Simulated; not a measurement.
# Au6Mo2N8, LDA: a self-consistent calculation at fixed positions

Program: an electronic-structure code (development build), plane waves with its own PAW datasets. The cell is a known structure type with other elements put in, at an estimated volume. It was generated, and needn't be a real material.

## Input

Lengths are in Å, energies in eV and positions fractional. Keys for the starting density, mixing and convergence are left out.

```yaml
crystal:
  lattice:
    - [6.873887, 0.0, 0.0]
    - [0.0, 5.95443, 0.0]
    - [0.0, 0.0, 5.574996]
  atoms:
    - { symbol: Au, position: [0.2512, 0.8455, 0.6592] }
    - { symbol: Au, position: [0.2488, 0.1545, 0.1592] }
    - { symbol: Au, position: [0.7488, 0.8455, 0.6592] }
    - { symbol: Au, position: [0.7512, 0.1545, 0.1592] }
    - { symbol: Au, position: [0.0, 0.3205, 0.6775] }
    - { symbol: Au, position: [0.5, 0.6795, 0.1775] }
    - { symbol: Mo, position: [0.0, 0.674, 0.16] }
    - { symbol: Mo, position: [0.5, 0.326, 0.66] }
    - { symbol: "N", position: [0.752, 0.842, 0.025] }
    - { symbol: "N", position: [0.748, 0.158, 0.525] }
    - { symbol: "N", position: [0.248, 0.842, 0.025] }
    - { symbol: "N", position: [0.252, 0.158, 0.525] }
    - { symbol: "N", position: [0.0, 0.295, 0.104] }
    - { symbol: "N", position: [0.5, 0.705, 0.604] }
    - { symbol: "N", position: [0.0, 0.68, 0.59] }
    - { symbol: "N", position: [0.5, 0.32, 0.09] }
kpoints:
  mp_grid: { grid: [3, 3, 3], shift: [0.0, 0.0, 0.0] }
magnetization:
  spin_polarized: false
scf:
  occupations: { method: methfessel_paxton, width: 0.0298 }
  lower_state_search: "off"
hamiltonian:
  pseudopotentials: { kind: paw }
  xc: lda
basis:
  ecutwfc: 420
```

## Result

- Free energy: -89843.2615 eV per cell, -5615.2038 eV per atom (its zero depends on the PAW datasets)
- Energy extrapolated to zero smearing: -89843.2608 eV per cell
- Valence electrons: 182
- k-points at the start of the run: 8
- Spin: not polarised

Electrons near each atom are the smooth valence density's integral over a sphere (radii in Å: Au 1.40, Mo 1.40, N 1.02). The spheres may overlap, only waves up to 11 Å⁻¹ are summed, and the values aren't ionic charges.

| Atom | Electrons |
|---|---|
| Au 1 | 18.42 |
| Au 2 | 18.42 |
| Au 3 | 18.42 |
| Au 4 | 18.42 |
| Au 5 | 17.89 |
| Au 6 | 17.89 |
| Mo 7 | 12.40 |
| Mo 8 | 12.40 |
| N 9 | 4.87 |
| N 10 | 4.87 |
| N 11 | 4.87 |
| N 12 | 4.87 |
| N 13 | 4.89 |
| N 14 | 4.89 |
| N 15 | 4.76 |
| N 16 | 4.76 |

Long-wave Fourier components of the smooth valence density, as its integral over the cell times exp(-iG·r), in electrons:

| h k l | d, Å | Re | Im |
|---|---|---|---|
| 0 1 0 | 5.954 | 15.8 | 0.00 |
| 1 1 0 | 4.501 | 0.00 | -9.53 |
| 1 -1 0 | 4.501 | 0.00 | 9.53 |
| 1 0 1 | 4.330 | -2.16 | 8.49 |
| 1 0 -1 | 4.330 | -2.16 | -8.49 |
| 0 1 1 | 4.070 | -8.16 | -3.73 |
| 0 1 -1 | 4.070 | 8.16 | -3.73 |
| 1 1 1 | 3.502 | 1.92 | -3.98 |
| 1 1 -1 | 3.502 | 1.92 | 3.98 |
| 1 -1 1 | 3.502 | 1.92 | -3.98 |
| 1 -1 -1 | 3.502 | 1.92 | 3.98 |
| 2 0 0 | 3.437 | -8.37 | 0.00 |
| 0 2 0 | 2.977 | -55.4 | 0.00 |
| 2 1 0 | 2.977 | -54.8 | 0.00 |

This state isn't known to be the ground state.
